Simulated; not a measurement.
# Pd2I6, PBE: a self-consistent calculation at fixed positions

Program: an electronic-structure code (development build), plane waves with its own PAW datasets. The cell is a known structure type with other elements put in, then strained and with its atoms displaced. It was generated, and needn't be a real material.

## Input

Lengths are in Å, energies in eV and positions fractional. Keys for the starting density, mixing and convergence are left out.

```yaml
crystal:
  lattice:
    - [3.040828, -2.583821, -6.101469]
    - [-0.094814, 3.79379, -5.996333]
    - [5.080094, 6.360363, 0.2241]
  atoms:
    - { symbol: Pd, position: [0.19386, 0.60637, 0.601387] }
    - { symbol: Pd, position: [0.804203, 0.392936, 0.401051] }
    - { symbol: I, position: [0.436473, 0.81944, 0.243521] }
    - { symbol: I, position: [0.754565, 0.189174, 0.230663] }
    - { symbol: I, position: [0.05598, 0.49829, 0.246614] }
    - { symbol: I, position: [0.570308, 0.182066, 0.75248] }
    - { symbol: I, position: [0.242008, 0.810218, 0.760254] }
    - { symbol: I, position: [0.919401, 0.494507, 0.745347] }
kpoints:
  mp_grid: { grid: [3, 4, 3], shift: [0.5, 0.0, 0.5] }
magnetization:
  spin_polarized: false
scf:
  occupations: { method: fermi_dirac }
  lower_state_search: "off"
hamiltonian:
  pseudopotentials: { kind: paw }
  xc: pbe
basis:
  ecutwfc: 420
```

## Result

- Free energy: -59022.0152 eV per cell, -7377.7519 eV per atom (its zero depends on the PAW datasets)
- Energy extrapolated to zero smearing: -59021.8514 eV per cell
- Valence electrons: 138
- k-points at the start of the run: 19
- Spin: not polarised

Electrons near each atom are the smooth valence density's integral over a sphere (radii in Å: Pd 1.40, I 1.40). The spheres may overlap, only waves up to 11 Å⁻¹ are summed, and the values aren't ionic charges.

| Atom | Electrons |
|---|---|
| Pd 1 | 17.24 |
| Pd 2 | 17.26 |
| I 3 | 15.02 |
| I 4 | 15.04 |
| I 5 | 15.03 |
| I 6 | 15.01 |
| I 7 | 15.07 |
| I 8 | 14.99 |

Long-wave Fourier components of the smooth valence density, as its integral over the cell times exp(-iG·r), in electrons:

| h k l | d, Å | Re | Im |
|---|---|---|---|
| 0 0 1 | 7.167 | -23.1 | 0.30 |
| 1 1 0 | 6.082 | 11.0 | -2.22 |
| 1 0 0 | 5.974 | 11.7 | 2.70 |
| 0 1 1 | 5.817 | 9.75 | -0.64 |
| 1 0 -1 | 5.464 | -31.3 | 0.39 |
| 0 1 0 | 5.369 | -30.1 | -0.72 |
| 1 1 1 | 5.279 | -29.3 | 2.33 |
| 1 1 -1 | 4.184 | 17.0 | -1.54 |
| 1 0 1 | 4.033 | 11.5 | 0.02 |
| 0 1 2 | 3.973 | 12.2 | 0.73 |
| 2 1 0 | 3.642 | -4.66 | -2.02 |
| 0 0 2 | 3.584 | -60.7 | -3.15 |
| 1 0 -2 | 3.583 | 21.3 | -0.78 |
| 0 1 -1 | 3.563 | 27.1 | 0.04 |

This state isn't known to be the ground state.
